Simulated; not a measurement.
# Sb4Cu2Pr2Ni, a composed functional: a self-consistent calculation at fixed positions

Program: an electronic-structure code (development build), plane waves with its own PAW datasets. The cell is a crystal's, with a point defect. It was generated, and needn't be a real material.

## Input

Lengths are in Å, energies in eV and positions fractional. Keys for the starting density, mixing and convergence are left out.

```yaml
crystal:
  lattice:
    - [4.439729, 0.005987, -0.042527]
    - [0.005987, 4.163458, -0.086401]
    - [-0.100391, -0.203962, 10.012927]
  atoms:
    - { symbol: Sb, position: [0.246551, 0.229349, 0.659266] }
    - { symbol: Sb, position: [0.722776, 0.733674, 0.3463] }
    - { symbol: Cu, position: [0.768747, 0.239026, 0.986519] }
    - { symbol: Cu, position: [0.228637, 0.722578, 0.000487] }
    - { symbol: Pr, position: [0.224487, 0.246484, 0.247923] }
    - { symbol: Pr, position: [0.773266, 0.717102, 0.743786] }
    - { symbol: Sb, position: [0.734562, 0.26021, 0.509304] }
    - { symbol: Sb, position: [0.234153, 0.749219, 0.496878] }
    - { symbol: Ni, position: [0.793612, 0.786314, 0.123162] }
kpoints:
  mp_grid: { grid: [4, 4, 2], shift: [0.5, 0.5, 0.0] }
magnetization:
  spin_polarized: false
scf:
  occupations: { method: cold, width: 0.0115 }
  lower_state_search: "off"
hamiltonian:
  pseudopotentials: { kind: paw }
  xc: { exchange: rpw86, correlation: none }
basis:
  ecutwfc: 420
```

## Result

- Free energy: -58695.9966 eV per cell, -6521.7774 eV per atom (its zero depends on the PAW datasets)
- Energy extrapolated to zero smearing: -58695.9966 eV per cell
- Valence electrons: 142
- k-points at the start of the run: 16
- Spin: not polarised

Electrons near each atom are the smooth valence density's integral over a sphere (radii in Å: Sb 1.40, Cu 1.40, Pr 1.40, Ni 1.38). The spheres may overlap, only waves up to 11 Å⁻¹ are summed, and the values aren't ionic charges.

| Atom | Electrons |
|---|---|
| Sb 1 | 13.59 |
| Sb 2 | 13.73 |
| Cu 3 | 18.37 |
| Cu 4 | 18.36 |
| Pr 5 | 10.53 |
| Pr 6 | 10.59 |
| Sb 7 | 13.69 |
| Sb 8 | 13.69 |
| Ni 9 | 17.83 |

Long-wave Fourier components of the smooth valence density, as its integral over the cell times exp(-iG·r), in electrons:

| h k l | d, Å | Re | Im |
|---|---|---|---|
| 0 0 1 | 10.005 | 5.24 | -9.89 |
| 0 0 2 | 5.003 | 30.6 | -15.0 |
| 1 0 0 | 4.439 | 9.41 | 15.0 |
| 0 1 0 | 4.161 | -0.15 | 14.7 |
| 1 0 -1 | 4.087 | -2.59 | 11.1 |
| 1 0 1 | 4.029 | 18.5 | 8.65 |
| 0 1 -1 | 3.899 | -13.7 | 11.6 |
| 0 1 1 | 3.787 | 16.8 | 7.56 |
| 1 0 -2 | 3.353 | 7.00 | 6.07 |
| 0 0 3 | 3.335 | 20.7 | -6.58 |
| 1 0 2 | 3.289 | -1.96 | -4.54 |
| 0 1 -2 | 3.266 | 0.71 | 6.01 |
| 0 1 2 | 3.136 | -2.84 | -3.61 |
| 1 1 0 | 3.039 | 5.71 | 6.40 |

This state isn't known to be the ground state.
